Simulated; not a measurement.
# As2Cu4, PBE with spin-orbit coupling: a self-consistent calculation at fixed positions

Program: an electronic-structure code (development build), plane waves with its own PAW datasets. The cell matches entry 1527863 of the Crystallography Open Database, at 1.017 times its volume per atom.

## Input

Lengths are in Å, energies in eV and positions fractional. Keys for the starting density, mixing and convergence are left out.

```yaml
crystal:
  lattice:
    - [3.809648, 0.0, 0.0]
    - [0.0, 3.809648, 0.0]
    - [0.0, 0.0, 5.975959]
  atoms:
    - { symbol: As, position: [0.0, 0.5, 0.709] }
    - { symbol: As, position: [0.5, 0.0, 0.291] }
    - { symbol: Cu, position: [0.0, 0.0, 0.0] }
    - { symbol: Cu, position: [0.5, 0.5, 0.0] }
    - { symbol: Cu, position: [0.0, 0.5, 0.303] }
    - { symbol: Cu, position: [0.5, 0.0, 0.697] }
kpoints:
  mp_grid: { grid: [5, 5, 3], shift: [0.0, 0.0, 0.0] }
magnetization:
  noncollinear: true
  spin_orbit: true
scf:
  occupations: { method: fermi_dirac, width: 0.0156 }
hamiltonian:
  pseudopotentials: { kind: paw_fr }
  xc: pbe
basis:
  ecutwfc: 420
```

## Result

- Free energy: -36214.5862 eV per cell, -6035.7644 eV per atom (its zero depends on the PAW datasets)
- Energy extrapolated to zero smearing: -36214.5837 eV per cell
- Valence electrons: 106
- k-points at the start of the run: 12
- Spin: spinor wavefunctions, with every site's spin moment under 0.01 μB

Electrons near each atom are the smooth valence density's integral over a sphere (radii in Å: As 1.40, Cu 1.40). The spheres may overlap, only waves up to 11 Å⁻¹ are summed, and the values aren't ionic charges.

| Atom | Electrons |
|---|---|
| As 1 | 14.19 |
| As 2 | 14.19 |
| Cu 3 | 18.82 |
| Cu 4 | 18.82 |
| Cu 5 | 18.64 |
| Cu 6 | 18.64 |

Long-wave Fourier components of the smooth valence density, as its integral over the cell times exp(-iG·r), in electrons:

| h k l | d, Å | Re | Im |
|---|---|---|---|
| 0 0 1 | 5.976 | 16.9 | 0.00 |
| 0 1 1 | 3.212 | 0.00 | 8.10 |
| 0 1 -1 | 3.212 | 0.00 | -8.10 |
| 1 0 1 | 3.212 | 0.00 | -8.10 |
| 1 0 -1 | 3.212 | 0.00 | 8.10 |
| 0 0 2 | 2.988 | -11.2 | 0.00 |
| 1 1 0 | 2.694 | -18.6 | 0.00 |
| 1 -1 0 | 2.694 | -18.6 | 0.00 |
| 1 1 1 | 2.456 | 39.1 | 0.00 |
| 1 1 -1 | 2.456 | 39.1 | 0.00 |
| 1 -1 1 | 2.456 | 39.1 | 0.00 |
| 1 -1 -1 | 2.456 | 39.1 | 0.00 |
| 0 1 2 | 2.351 | 0.00 | -7.56 |
| 0 1 -2 | 2.351 | 0.00 | 7.56 |

This state isn't known to be the ground state.
